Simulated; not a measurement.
# Cs2YCl6Na, PBE: a self-consistent calculation at fixed positions

Program: an electronic-structure code (development build), plane waves with its own PAW datasets. The cell matches entry 4344487 of the Crystallography Open Database, at 1.024 times its volume per atom.

## Input

Lengths are in Å, energies in eV and positions fractional. Keys for the starting density, mixing and convergence are left out.

```yaml
crystal:
  lattice:
    - [0.0, 5.411961, 5.411961]
    - [5.411961, 0.0, 5.411961]
    - [5.411961, 5.411961, 0.0]
  atoms:
    - { symbol: Cs, position: [0.25, 0.25, 0.25] }
    - { symbol: Cs, position: [0.75, 0.75, 0.75] }
    - { symbol: "Y", position: [0.0, 0.0, 0.0] }
    - { symbol: Cl, position: [0.7561, 0.2439, 0.2439] }
    - { symbol: Cl, position: [0.2439, 0.7561, 0.2439] }
    - { symbol: Cl, position: [0.2439, 0.7561, 0.7561] }
    - { symbol: Cl, position: [0.7561, 0.2439, 0.7561] }
    - { symbol: Cl, position: [0.2439, 0.2439, 0.7561] }
    - { symbol: Cl, position: [0.7561, 0.7561, 0.2439] }
    - { symbol: Na, position: [0.5, 0.5, 0.5] }
kpoints:
  mp_grid: { grid: [3, 3, 3], shift: [0.0, 0.0, 0.0] }
magnetization:
  spin_polarized: false
scf:
  occupations: { method: fermi_dirac }
  lower_state_search: "off"
hamiltonian:
  pseudopotentials: { kind: paw }
  xc: pbe
basis:
  ecutwfc: 420
```

## Result

- Free energy: -23175.2241 eV per cell, -2317.5224 eV per atom (its zero depends on the PAW datasets)
- Energy extrapolated to zero smearing: -23175.2241 eV per cell
- Valence electrons: 80
- k-points at the start of the run: 4
- Spin: not polarised

Electrons near each atom are the smooth valence density's integral over a sphere (radii in Å: Cs 1.40, Y 1.40, Cl 1.28, Na 1.40). The spheres may overlap, only waves up to 11 Å⁻¹ are summed, and the values aren't ionic charges.

| Atom | Electrons |
|---|---|
| Cs 1 | 6.68 |
| Cs 2 | 6.68 |
| Y 3 | 8.81 |
| Cl 4 | 6.24 |
| Cl 5 | 6.24 |
| Cl 6 | 6.24 |
| Cl 7 | 6.24 |
| Cl 8 | 6.24 |
| Cl 9 | 6.24 |
| Na 10 | 8.26 |

Long-wave Fourier components of the smooth valence density, as its integral over the cell times exp(-iG·r), in electrons:

| h k l | d, Å | Re | Im |
|---|---|---|---|
| 0 0 1 | 6.249 | 2.05 | 0.00 |
| 0 1 0 | 6.249 | 2.05 | 0.00 |
| 1 0 0 | 6.249 | 2.05 | 0.00 |
| 1 1 1 | 6.249 | 2.05 | 0.00 |
| 0 1 1 | 5.412 | 15.4 | 0.00 |
| 1 0 1 | 5.412 | 15.4 | 0.00 |
| 1 1 0 | 5.412 | 15.4 | 0.00 |
| 0 1 -1 | 3.827 | 13.3 | 0.00 |
| 1 0 -1 | 3.827 | 13.3 | 0.00 |
| 1 1 2 | 3.827 | 13.3 | 0.00 |
| 1 2 1 | 3.827 | 13.3 | 0.00 |
| 1 -1 0 | 3.827 | 13.3 | 0.00 |
| 2 1 1 | 3.827 | 13.3 | 0.00 |
| 0 1 2 | 3.264 | -1.49 | 0.00 |

This state isn't known to be the ground state.
